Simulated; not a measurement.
# HgGeAg2S4, PBE: a self-consistent calculation at fixed positions

Program: an electronic-structure code (development build), plane waves with its own PAW datasets. The cell is a known structure type with other elements put in, at an estimated volume. It was generated, and needn't be a real material.

## Input

Lengths are in Å, energies in eV and positions fractional. Keys for the starting density, mixing and convergence are left out.

```yaml
crystal:
  lattice:
    - [0.0, 5.600718, 0.0]
    - [5.600718, 0.0, 0.0]
    - [2.800359, 2.800359, -5.450356]
  atoms:
    - { symbol: Hg, position: [0.0, 0.0, 0.0] }
    - { symbol: Ge, position: [0.5, 0.5, 0.0] }
    - { symbol: Ag, position: [0.25, 0.75, 0.5] }
    - { symbol: Ag, position: [0.75, 0.25, 0.5] }
    - { symbol: S, position: [0.60342, 0.60342, 0.27356] }
    - { symbol: S, position: [0.39658, 0.87698, 0.72644] }
    - { symbol: S, position: [0.12302, 0.12302, 0.27356] }
    - { symbol: S, position: [0.87698, 0.39658, 0.72644] }
kpoints:
  mp_grid: { grid: [4, 4, 4], shift: [0.0, 0.0, 0.0] }
magnetization:
  spin_polarized: false
scf:
  occupations: { method: cold, width: 0.1384 }
  lower_state_search: "off"
hamiltonian:
  pseudopotentials: { kind: paw }
  xc: pbe
basis:
  ecutwfc: 420
```

## Result

- Free energy: -36898.0050 eV per cell, -4612.2506 eV per atom (its zero depends on the PAW datasets)
- Energy extrapolated to zero smearing: -36898.0075 eV per cell
- Valence electrons: 96
- k-points at the start of the run: 13
- Spin: not polarised

Electrons near each atom are the smooth valence density's integral over a sphere (radii in Å: Hg 1.40, Ge 1.40, Ag 1.40, S 1.32). The spheres may overlap, only waves up to 11 Å⁻¹ are summed, and the values aren't ionic charges.

| Atom | Electrons |
|---|---|
| Hg 1 | 18.64 |
| Ge 2 | 12.79 |
| Ag 3 | 18.44 |
| Ag 4 | 18.44 |
| S 5 | 5.48 |
| S 6 | 5.48 |
| S 7 | 5.48 |
| S 8 | 5.48 |

Long-wave Fourier components of the smooth valence density, as its integral over the cell times exp(-iG·r), in electrons:

| h k l | d, Å | Re | Im |
|---|---|---|---|
| 0 0 1 | 5.450 | -6.70 | 0.00 |
| 0 1 0 | 4.982 | 4.04 | 0.00 |
| 0 1 1 | 4.982 | 4.04 | 0.00 |
| 1 0 0 | 4.982 | 4.04 | 0.00 |
| 1 0 1 | 4.982 | 4.04 | 0.00 |
| 1 1 1 | 3.960 | -3.78 | 0.00 |
| 1 -1 0 | 3.960 | -3.78 | 0.00 |
| 1 1 0 | 3.204 | 49.4 | -11.4 |
| 1 1 2 | 3.204 | 49.4 | 11.4 |
| 1 -1 1 | 3.204 | 49.4 | -11.4 |
| 1 -1 -1 | 3.204 | 49.4 | 11.4 |
| 0 1 2 | 3.048 | 3.63 | 0.00 |
| 0 1 -1 | 3.048 | 3.63 | 0.00 |
| 1 0 2 | 3.048 | 3.63 | 0.00 |

This state isn't known to be the ground state.
